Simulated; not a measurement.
# Sr2H2Au2, a composed functional: a self-consistent calculation at fixed positions

Program: an electronic-structure code (development build), plane waves with its own PAW datasets. The cell is a known structure type with other elements put in, then strained and with its atoms displaced. It was generated, and needn't be a real material.

## Input

Lengths are in Å, energies in eV and positions fractional. Keys for the starting density, mixing and convergence are left out.

```yaml
crystal:
  lattice:
    - [3.886831, -0.013513, -0.016024]
    - [-0.013513, 3.899917, 0.003047]
    - [-0.030978, 0.005891, 7.518131]
  atoms:
    - { symbol: Sr, position: [0.016886, 0.492101, 0.234429] }
    - { symbol: Sr, position: [0.47217, 0.958971, 0.804322] }
    - { symbol: H, position: [0.920544, 0.00018, 0.987282] }
    - { symbol: H, position: [0.473946, 0.514385, 0.010253] }
    - { symbol: Au, position: [0.993075, 0.454665, 0.682636] }
    - { symbol: Au, position: [0.519755, 0.049971, 0.327228] }
kpoints:
  mp_grid: { grid: [5, 5, 3], shift: [0.5, 0.5, 0.5] }
magnetization:
  spin_polarized: false
scf:
  occupations: { method: gaussian, width: 0.0407 }
  lower_state_search: "off"
hamiltonian:
  pseudopotentials: { kind: paw }
  xc:
    exchange: { pbe: { weight: 1.0, kappa: 0.635, mu: 0.2559 } }
    correlation: { pbe: { weight: 1.0, beta: 0.0373 } }
basis:
  ecutwfc: 420
```

## Result

- Free energy: -33620.3356 eV per cell, -5603.3893 eV per atom (its zero depends on the PAW datasets)
- Energy extrapolated to zero smearing: -33620.3356 eV per cell
- Valence electrons: 60
- k-points at the start of the run: 38
- Spin: not polarised

Electrons near each atom are the smooth valence density's integral over a sphere (radii in Å: Sr 1.40, H 0.66, Au 1.40). The spheres may overlap, only waves up to 11 Å⁻¹ are summed, and the values aren't ionic charges.

| Atom | Electrons |
|---|---|
| Sr 1 | 8.22 |
| Sr 2 | 8.20 |
| H 3 | 0.65 |
| H 4 | 0.65 |
| Au 5 | 17.91 |
| Au 6 | 17.96 |

Long-wave Fourier components of the smooth valence density, as its integral over the cell times exp(-iG·r), in electrons:

| h k l | d, Å | Re | Im |
|---|---|---|---|
| 0 0 1 | 7.518 | -9.61 | 0.06 |
| 0 1 0 | 3.900 | -0.31 | -7.06 |
| 1 0 0 | 3.887 | 0.05 | 0.96 |
| 0 0 2 | 3.759 | -25.5 | 3.62 |
| 1 0 -1 | 3.464 | -1.89 | -14.4 |
| 0 1 1 | 3.464 | -1.22 | -8.20 |
| 0 1 -1 | 3.460 | 2.39 | 16.1 |
| 1 0 1 | 3.441 | 0.54 | 12.2 |
| 1 -1 0 | 2.763 | -28.2 | 2.07 |
| 1 1 0 | 2.743 | -26.5 | 0.03 |
| 1 0 -2 | 2.713 | -1.55 | 20.0 |
| 0 1 2 | 2.708 | 1.77 | 22.8 |
| 0 1 -2 | 2.704 | 2.15 | -16.2 |
| 1 0 2 | 2.691 | -2.42 | -19.5 |

This state isn't known to be the ground state.
